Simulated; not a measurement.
# Eu2C4, PBE: a self-consistent calculation at fixed positions

Program: an electronic-structure code (development build), plane waves with its own PAW datasets. The cell matches entry 4324730 of the Crystallography Open Database, at 0.961 times its volume per atom.

## Input

Lengths are in Å, energies in eV and positions fractional. Keys for the starting density, mixing and convergence are left out.

```yaml
crystal:
  lattice:
    - [3.45753881, 2.17585159, 0.0]
    - [3.45753881, -2.17585159, 0.0]
    - [2.17992714, 0.0, -7.16675532]
  atoms:
    - { symbol: Eu, position: [0.18282, 0.81718, 0.75] }
    - { symbol: Eu, position: [0.81718, 0.18282, 0.25] }
    - { symbol: C, position: [0.4333, 0.1319, 0.9459] }
    - { symbol: C, position: [0.8681, 0.5667, 0.5541] }
    - { symbol: C, position: [0.5667, 0.8681, 0.0541] }
    - { symbol: C, position: [0.1319, 0.4333, 0.4459] }
kpoints:
  mp_grid: { grid: [5, 5, 3], shift: [0.5, 0.5, 0.0] }
magnetization:
  spin_polarized: true
scf:
  occupations: { method: fermi_dirac, width: 0.1049 }
hamiltonian:
  pseudopotentials: { kind: paw }
  xc: pbe
basis:
  ecutwfc: 420
```

## Result

- Free energy: -18536.3139 eV per cell, -3089.3856 eV per atom (its zero depends on the PAW datasets)
- Energy extrapolated to zero smearing: -18536.2402 eV per cell
- Valence electrons: 50
- k-points at the start of the run: 24
- Spin: collinear
- Total spin moment of the cell: about 13.8 μB

Electrons near each atom are the smooth valence density's integral over a sphere (radii in Å: Eu 1.40, C 1.06). The spheres may overlap, only waves up to 11 Å⁻¹ are summed, and the values aren't ionic charges. The spin moments are the program's own, from other spheres that don't overlap.

| Atom | Electrons | Spin moment, μB |
|---|---|---|
| Eu 1 | 14.73 | 6.62 |
| Eu 2 | 14.73 | 6.62 |
| C 3 | 4.43 | -0.01 |
| C 4 | 4.43 | -0.01 |
| C 5 | 4.43 | -0.01 |
| C 6 | 4.43 | -0.01 |

Long-wave Fourier components of the smooth valence density, as its integral over the cell times exp(-iG·r), in electrons:

| h k l | d, Å | Re | Im |
|---|---|---|---|
| 1 0 0 | 3.636 | 7.73 | 0.00 |
| 0 1 0 | 3.636 | 7.73 | 0.00 |
| 0 0 2 | 3.583 | -13.7 | 0.00 |
| 0 1 1 | 3.474 | -11.1 | 0.00 |
| 1 0 1 | 3.474 | 11.1 | 0.00 |
| 1 1 0 | 3.308 | 11.3 | 0.00 |
| 0 1 -1 | 3.051 | 24.7 | 0.00 |
| 1 0 -1 | 3.051 | -24.7 | 0.00 |
| 1 1 2 | 2.885 | -27.9 | 0.00 |
| 0 1 2 | 2.784 | -4.92 | 0.00 |
| 1 0 2 | 2.784 | -4.92 | 0.00 |
| 0 1 -2 | 2.370 | -9.54 | 0.00 |
| 1 0 -2 | 2.370 | -9.54 | 0.00 |
| 1 -1 0 | 2.176 | -10.8 | 0.00 |

This state isn't known to be the ground state.
